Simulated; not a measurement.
# SnMnNi2, PBE: a self-consistent calculation at fixed positions

Program: an electronic-structure code (development build), plane waves with its own PAW datasets. The cell is strained, with displaced atoms. It was generated, and needn't be a real material.

## Input

Lengths are in Å, energies in eV and positions fractional. Keys for the starting density, mixing and convergence are left out.

```yaml
crystal:
  lattice:
    - [-0.020397, 3.037706, 3.095638]
    - [3.059, -0.032463, 3.107704]
    - [3.038241, 3.029014, -0.011704]
  atoms:
    - { symbol: Sn, position: [0.533782, 0.482101, 0.458588] }
    - { symbol: Mn, position: [0.025357, 0.026658, 0.031859] }
    - { symbol: Ni, position: [0.256653, 0.260134, 0.273372] }
    - { symbol: Ni, position: [0.753339, 0.752117, 0.728623] }
kpoints:
  mp_grid: { grid: [5, 5, 5], shift: [0.5, 0.0, 0.0] }
magnetization:
  spin_polarized: false
scf:
  occupations: { method: fermi_dirac }
  lower_state_search: "off"
hamiltonian:
  pseudopotentials: { kind: paw }
  xc: pbe
basis:
  ecutwfc: 420
```

## Result

- Free energy: -21601.3481 eV per cell, -5400.3370 eV per atom (its zero depends on the PAW datasets)
- Energy extrapolated to zero smearing: -21601.1977 eV per cell
- Valence electrons: 65
- k-points at the start of the run: 63
- Spin: not polarised

Electrons near each atom are the smooth valence density's integral over a sphere (radii in Å: Sn 1.40, Mn 1.40, Ni 1.38). The spheres may overlap, only waves up to 11 Å⁻¹ are summed, and the values aren't ionic charges.

| Atom | Electrons |
|---|---|
| Sn 1 | 12.47 |
| Mn 2 | 14.42 |
| Ni 3 | 17.72 |
| Ni 4 | 17.69 |

Long-wave Fourier components of the smooth valence density, as its integral over the cell times exp(-iG·r), in electrons:

| h k l | d, Å | Re | Im |
|---|---|---|---|
| 0 1 0 | 3.572 | 1.28 | -2.94 |
| 1 0 0 | 3.554 | 1.89 | 0.15 |
| 0 0 1 | 3.540 | -1.89 | -4.65 |
| 1 1 1 | 3.522 | 5.83 | -7.61 |
| 1 1 0 | 3.107 | -9.23 | -2.34 |
| 0 1 1 | 3.059 | -9.61 | 0.43 |
| 1 0 1 | 3.049 | -9.08 | -2.31 |
| 0 1 -1 | 2.185 | 36.2 | -1.31 |
| 1 2 1 | 2.180 | 33.6 | -6.15 |
| 1 0 -1 | 2.180 | 35.5 | -2.86 |
| 1 -1 0 | 2.174 | 35.9 | -1.61 |
| 2 1 1 | 2.168 | 33.8 | -7.77 |
| 1 1 2 | 2.145 | 32.1 | -4.73 |
| 1 2 0 | 1.874 | 2.57 | -3.51 |

This state isn't known to be the ground state.
